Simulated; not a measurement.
# Sn2Si2Sr, a composed functional with spin-orbit coupling: a self-consistent calculation at fixed positions

Program: an electronic-structure code (development build), plane waves with its own PAW datasets. The cell is a known structure type with other elements put in, at an estimated volume. It was generated, and needn't be a real material.

## Input

Lengths are in Å, energies in eV and positions fractional. Keys for the starting density, mixing and convergence are left out.

```yaml
crystal:
  lattice:
    - [2.053962, 3.557567, 0.0]
    - [-2.053962, 3.557567, 0.0]
    - [0.0, -2.371711, 8.705723]
  atoms:
    - { symbol: Sn, position: [0.0, 0.0, 0.0] }
    - { symbol: Sn, position: [0.5831, 0.5831, 0.7493] }
    - { symbol: Si, position: [0.3848, 0.3848, 0.1544] }
    - { symbol: Si, position: [0.2, 0.2, 0.6] }
    - { symbol: Sr, position: [0.7918, 0.7918, 0.3754] }
kpoints:
  mp_grid: { grid: [3, 3, 1], shift: [0, 0, 0] }
magnetization:
  noncollinear: true
  spin_orbit: true
scf:
  occupations: { method: fermi_dirac, width: 0.0252 }
hamiltonian:
  pseudopotentials: { kind: paw_fr }
  xc:
    exchange: pbe
    correlation: pbe
    exx: { coeff: 0.333, omega: 0.329 }
basis:
  ecutwfc: 420
```

## Result

The hybrid ran on the mesh above. Its free energy and density were then corrected to a 5×5×2 mesh, by adding the change that a PBE run showed between the two meshes.

- Free energy: -16871.4730 eV per cell, -3374.2946 eV per atom (its zero depends on the PAW datasets)
- Valence electrons: 46
- k-points at the start of the run: 4
- Spin: spinor wavefunctions, with every site's spin moment under 0.01 μB

Electrons near each atom are the smooth valence density's integral over a sphere (radii in Å: Sn 1.40, Si 1.40, Sr 1.40). The spheres may overlap, only waves up to 11 Å⁻¹ are summed, and the values aren't ionic charges.

| Atom | Electrons |
|---|---|
| Sn 1 | 12.21 |
| Sn 2 | 12.23 |
| Si 3 | 3.22 |
| Si 4 | 3.24 |
| Sr 5 | 8.10 |

Long-wave Fourier components of the smooth valence density, as its integral over the cell times exp(-iG·r), in electrons:

| h k l | d, Å | Re | Im |
|---|---|---|---|
| 0 0 1 | 8.706 | 5.74 | 5.85 |
| 0 0 2 | 4.353 | -0.09 | 2.23 |
| 1 1 -1 | 3.525 | 1.94 | -7.28 |
| 0 1 0 | 3.525 | 1.93 | 7.27 |
| 1 0 0 | 3.525 | 1.93 | 7.27 |
| 1 1 0 | 3.433 | 7.98 | -4.56 |
| 0 1 -1 | 3.433 | 7.96 | 4.55 |
| 1 0 -1 | 3.433 | 7.96 | 4.55 |
| 1 1 -2 | 3.124 | 5.84 | 10.0 |
| 0 1 1 | 3.124 | 5.85 | -10.0 |
| 1 0 1 | 3.124 | 5.85 | -10.0 |
| 1 1 1 | 2.940 | 21.1 | 5.65 |
| 0 1 -2 | 2.940 | 21.1 | -5.65 |
| 1 0 -2 | 2.940 | 21.1 | -5.65 |

This state isn't known to be the ground state.
